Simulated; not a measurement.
# PZnHf, HSE06: a self-consistent calculation at fixed positions

Program: an electronic-structure code (development build), plane waves with its own PAW datasets. The cell is a known structure type with other elements put in, then strained and with its atoms displaced. It was generated, and needn't be a real material.

## Input

Lengths are in Å, energies in eV and positions fractional. Keys for the starting density, mixing and convergence are left out.

```yaml
crystal:
  lattice:
    - [1.905053, 3.322886, -0.012048]
    - [-1.904872, 3.322781, -0.009295]
    - [-0.004464, -0.01998, 6.197599]
  atoms:
    - { symbol: P, position: [0.365381, 0.330935, 0.232515] }
    - { symbol: Zn, position: [0.359915, 0.299946, 0.636452] }
    - { symbol: Hf, position: [0.997815, 0.008619, 0.046207] }
kpoints:
  mp_grid: { grid: [3, 3, 2], shift: [0, 0, 0] }
magnetization:
  spin_polarized: false
scf:
  occupations: { method: fermi_dirac }
hamiltonian:
  pseudopotentials: { kind: paw }
  xc: hse06
basis:
  ecutwfc: 420
```

## Result

The hybrid ran on the mesh above. Its free energy and density were then corrected to a 5×5×3 mesh, by adding the change that a PBE run showed between the two meshes.

- Free energy: -19796.8631 eV per cell, -6598.9544 eV per atom (its zero depends on the PAW datasets)
- Valence electrons: 43
- k-points at the start of the run: 10
- Spin: not polarised

Electrons near each atom are the smooth valence density's integral over a sphere (radii in Å: P 1.39, Zn 1.40, Hf 1.40). The spheres may overlap, only waves up to 11 Å⁻¹ are summed, and the values aren't ionic charges.

| Atom | Electrons |
|---|---|
| P 1 | 4.84 |
| Zn 2 | 10.91 |
| Hf 3 | 23.86 |

Long-wave Fourier components of the smooth valence density, as its integral over the cell times exp(-iG·r), in electrons:

| h k l | d, Å | Re | Im |
|---|---|---|---|
| 0 0 1 | 6.197 | 15.6 | -2.43 |
| 1 1 0 | 3.323 | 12.8 | 8.86 |
| 1 0 0 | 3.305 | 11.1 | -8.18 |
| 0 1 0 | 3.305 | 14.5 | -11.3 |
| 0 0 2 | 3.099 | 11.5 | -18.7 |
| 1 1 -1 | 2.936 | 23.0 | 2.73 |
| 1 0 -1 | 2.922 | 15.9 | 12.0 |
| 1 1 1 | 2.921 | 15.2 | -12.7 |
| 0 1 -1 | 2.919 | 13.6 | 10.1 |
| 0 1 1 | 2.914 | 22.0 | -1.95 |
| 1 0 1 | 2.911 | 23.1 | -3.54 |
| 1 1 -2 | 2.273 | 6.63 | 1.89 |
| 1 0 -2 | 2.266 | 18.2 | 4.47 |
| 0 1 -2 | 2.263 | 19.5 | 6.33 |

This state isn't known to be the ground state.
